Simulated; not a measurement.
# Ga3Ge4, PBEsol: a self-consistent calculation at fixed positions

Program: an electronic-structure code (development build), plane waves with its own PAW datasets. The cell is a known structure type with other elements put in, at an estimated volume. It was generated, and needn't be a real material.

## Input

Lengths are in Å, energies in eV and positions fractional. Keys for the starting density, mixing and convergence are left out.

```yaml
crystal:
  lattice:
    - [0.619185, -3.656966, 0.0]
    - [0.0, 1.880898, -3.196719]
    - [11.108771, 0.0, 0.0]
  atoms:
    - { symbol: Ga, position: [0.0, 0.0, 0.0] }
    - { symbol: Ge, position: [0.7142, 0.8571, 0.4287] }
    - { symbol: Ge, position: [0.2858, 0.1429, 0.5713] }
    - { symbol: Ge, position: [0.4286, 0.7143, 0.8571] }
    - { symbol: Ge, position: [0.5714, 0.2857, 0.1429] }
    - { symbol: Ga, position: [0.1428, 0.5714, 0.2858] }
    - { symbol: Ga, position: [0.8572, 0.4286, 0.7142] }
kpoints:
  mp_grid: { grid: [6, 6, 2], shift: [0.5, 0.0, 0.0] }
magnetization:
  spin_polarized: false
scf:
  occupations: { method: fermi_dirac, width: 0.0168 }
  lower_state_search: "off"
hamiltonian:
  pseudopotentials: { kind: paw }
  xc: pbesol
basis:
  ecutwfc: 420
```

## Result

- Free energy: -28242.6353 eV per cell, -4034.6622 eV per atom (its zero depends on the PAW datasets)
- Energy extrapolated to zero smearing: -28242.6330 eV per cell
- Valence electrons: 95
- k-points at the start of the run: 24
- Spin: not polarised

Electrons near each atom are the smooth valence density's integral over a sphere (radii in Å: Ga 1.40, Ge 1.40). The spheres may overlap, only waves up to 11 Å⁻¹ are summed, and the values aren't ionic charges.

| Atom | Electrons |
|---|---|
| Ga 1 | 12.18 |
| Ge 2 | 13.05 |
| Ge 3 | 13.05 |
| Ge 4 | 13.03 |
| Ge 5 | 13.03 |
| Ga 6 | 12.18 |
| Ga 7 | 12.18 |

Long-wave Fourier components of the smooth valence density, as its integral over the cell times exp(-iG·r), in electrons:

| h k l | d, Å | Re | Im |
|---|---|---|---|
| 0 0 1 | 10.900 | -0.56 | 0.00 |
| 0 0 2 | 5.450 | 0.71 | 0.00 |
| 0 0 3 | 3.634 | -1.58 | 0.00 |
| 1 0 1 | 3.197 | 0.50 | 0.00 |
| 0 1 0 | 3.197 | 0.50 | 0.00 |
| 1 -1 0 | 3.197 | 0.50 | 0.00 |
| 0 1 1 | 3.152 | -1.39 | 0.00 |
| 1 0 0 | 3.152 | -1.39 | 0.00 |
| 1 -1 1 | 3.152 | -1.39 | 0.00 |
| 1 0 2 | 2.990 | -0.29 | 0.00 |
| 1 -1 -1 | 2.990 | -0.30 | 0.00 |
| 0 1 -1 | 2.990 | -0.30 | 0.00 |
| 1 0 -1 | 2.883 | -1.25 | 0.00 |
| 0 1 2 | 2.883 | -1.26 | 0.00 |

This state isn't known to be the ground state.
